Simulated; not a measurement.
# Cu2Al2O4, revPBE: a self-consistent calculation at fixed positions

Program: an electronic-structure code (development build), plane waves with its own PAW datasets. The cell matches entry 9008313 of the Crystallography Open Database, at 1.014 times its volume per atom.

## Input

Lengths are in Å, energies in eV and positions fractional. Keys for the starting density, mixing and convergence are left out.

```yaml
crystal:
  lattice:
    - [1.435601, 2.486533, 0.0]
    - [-1.435601, 2.486533, 0.0]
    - [0.0, 0.0, 11.345165]
  atoms:
    - { symbol: Cu, position: [0.33333, 0.33334, 0.25] }
    - { symbol: Cu, position: [0.66666, 0.66667, 0.75] }
    - { symbol: Al, position: [0.0, 0.0, 0.0] }
    - { symbol: Al, position: [0.0, 0.0, 0.5] }
    - { symbol: O, position: [0.33333, 0.33334, 0.0859] }
    - { symbol: O, position: [0.66666, 0.66667, 0.5859] }
    - { symbol: O, position: [0.33333, 0.33334, 0.4141] }
    - { symbol: O, position: [0.66667, 0.66667, 0.9141] }
kpoints:
  mp_grid: { grid: [7, 7, 2], shift: [0.0, 0.0, 0.5] }
magnetization:
  spin_polarized: false
scf:
  occupations: { method: cold, width: 0.2475 }
  lower_state_search: "off"
hamiltonian:
  pseudopotentials: { kind: paw }
  xc: revpbe
basis:
  ecutwfc: 420
```

## Result

- Free energy: -16617.9884 eV per cell, -2077.2486 eV per atom (its zero depends on the PAW datasets)
- Energy extrapolated to zero smearing: -16617.9884 eV per cell
- Valence electrons: 68
- k-points at the start of the run: 8
- Spin: not polarised

Electrons near each atom are the smooth valence density's integral over a sphere (radii in Å: Cu 1.40, Al 1.40, O 0.95). The spheres may overlap, only waves up to 11 Å⁻¹ are summed, and the values aren't ionic charges.

| Atom | Electrons |
|---|---|
| Cu 1 | 18.92 |
| Cu 2 | 18.92 |
| Al 3 | 3.76 |
| Al 4 | 3.76 |
| O 5 | 5.87 |
| O 6 | 5.87 |
| O 7 | 5.87 |
| O 8 | 5.87 |

Long-wave Fourier components of the smooth valence density, as its integral over the cell times exp(-iG·r), in electrons:

| h k l | d, Å | Re | Im |
|---|---|---|---|
| 0 0 2 | 5.673 | -20.7 | 0.00 |
| 0 0 4 | 2.836 | 19.6 | 0.00 |
| 0 1 0 | 2.486 | -20.8 | 0.00 |
| 1 0 0 | 2.486 | -20.8 | 0.00 |
| 1 1 0 | 2.486 | -20.8 | 0.00 |
| 0 1 1 | 2.429 | -29.3 | 0.00 |
| 0 1 -1 | 2.429 | 29.3 | 0.00 |
| 1 0 1 | 2.429 | -29.3 | 0.00 |
| 1 0 -1 | 2.429 | 29.3 | 0.00 |
| 1 1 1 | 2.429 | 29.3 | 0.00 |
| 1 1 -1 | 2.429 | -29.3 | 0.00 |
| 1 0 2 | 2.277 | 9.14 | 0.00 |
| 1 0 -2 | 2.277 | 9.14 | 0.00 |
| 0 1 2 | 2.277 | 9.14 | 0.00 |

This state isn't known to be the ground state.
